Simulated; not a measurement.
# Ge4Ni2Tb2, PBE: a self-consistent calculation at fixed positions

Program: an electronic-structure code (development build), plane waves with its own PAW datasets. The cell is strained, with displaced atoms. It was generated, and needn't be a real material.

## Input

Lengths are in Å, energies in eV and positions fractional. Keys for the starting density, mixing and convergence are left out.

```yaml
crystal:
  lattice:
    - [4.048952, -0.021421, -0.018193]
    - [2.067127, -8.192974, -0.125217]
    - [0.017853, -0.057228, -4.114772]
  atoms:
    - { symbol: Ge, position: [0.428243, 0.104939, 0.766948] }
    - { symbol: Ge, position: [0.536697, 0.909768, 0.22437] }
    - { symbol: Ge, position: [0.777344, 0.506437, 0.702766] }
    - { symbol: Ge, position: [0.252547, 0.495337, 0.246437] }
    - { symbol: Ni, position: [0.313756, 0.386355, 0.728287] }
    - { symbol: Ni, position: [0.690356, 0.630258, 0.265403] }
    - { symbol: Tb, position: [0.078808, 0.791962, 0.71115] }
    - { symbol: Tb, position: [0.909191, 0.209025, 0.24402] }
kpoints:
  mp_grid: { grid: [5, 3, 5], shift: [0.0, 0.5, 0.0] }
magnetization:
  spin_polarized: false
scf:
  occupations: { method: fermi_dirac }
  lower_state_search: "off"
hamiltonian:
  pseudopotentials: { kind: paw }
  xc: pbe
basis:
  ecutwfc: 420
```

## Result

- Free energy: -48740.8400 eV per cell, -6092.6050 eV per atom (its zero depends on the PAW datasets)
- Energy extrapolated to zero smearing: -48740.0191 eV per cell
- Valence electrons: 130
- k-points at the start of the run: 38
- Spin: not polarised

Electrons near each atom are the smooth valence density's integral over a sphere (radii in Å: Ge 1.40, Ni 1.38, Tb 1.40). The spheres may overlap, only waves up to 11 Å⁻¹ are summed, and the values aren't ionic charges.

| Atom | Electrons |
|---|---|
| Ge 1 | 13.14 |
| Ge 2 | 13.13 |
| Ge 3 | 13.70 |
| Ge 4 | 13.49 |
| Ni 5 | 18.36 |
| Ni 6 | 18.36 |
| Tb 7 | 16.92 |
| Tb 8 | 16.96 |

Long-wave Fourier components of the smooth valence density, as its integral over the cell times exp(-iG·r), in electrons:

| h k l | d, Å | Re | Im |
|---|---|---|---|
| 0 1 0 | 8.180 | -20.6 | 0.42 |
| 0 0 1 | 4.113 | -6.54 | -0.90 |
| 0 2 0 | 4.090 | 6.48 | -0.93 |
| 1 1 0 | 3.940 | -15.2 | 0.30 |
| 1 0 0 | 3.921 | -6.55 | -1.41 |
| 0 1 1 | 3.717 | 13.7 | -4.37 |
| 0 1 -1 | 3.634 | 0.42 | -2.16 |
| 1 2 0 | 3.267 | 3.59 | -3.98 |
| 1 -1 0 | 3.235 | 6.89 | -0.99 |
| 0 2 1 | 2.942 | -18.6 | -0.37 |
| 1 1 1 | 2.867 | -29.0 | -1.49 |
| 0 2 -1 | 2.860 | 18.6 | -2.50 |
| 1 0 1 | 2.840 | 19.8 | 1.11 |
| 1 0 -1 | 2.836 | -27.1 | -3.23 |

This state isn't known to be the ground state.
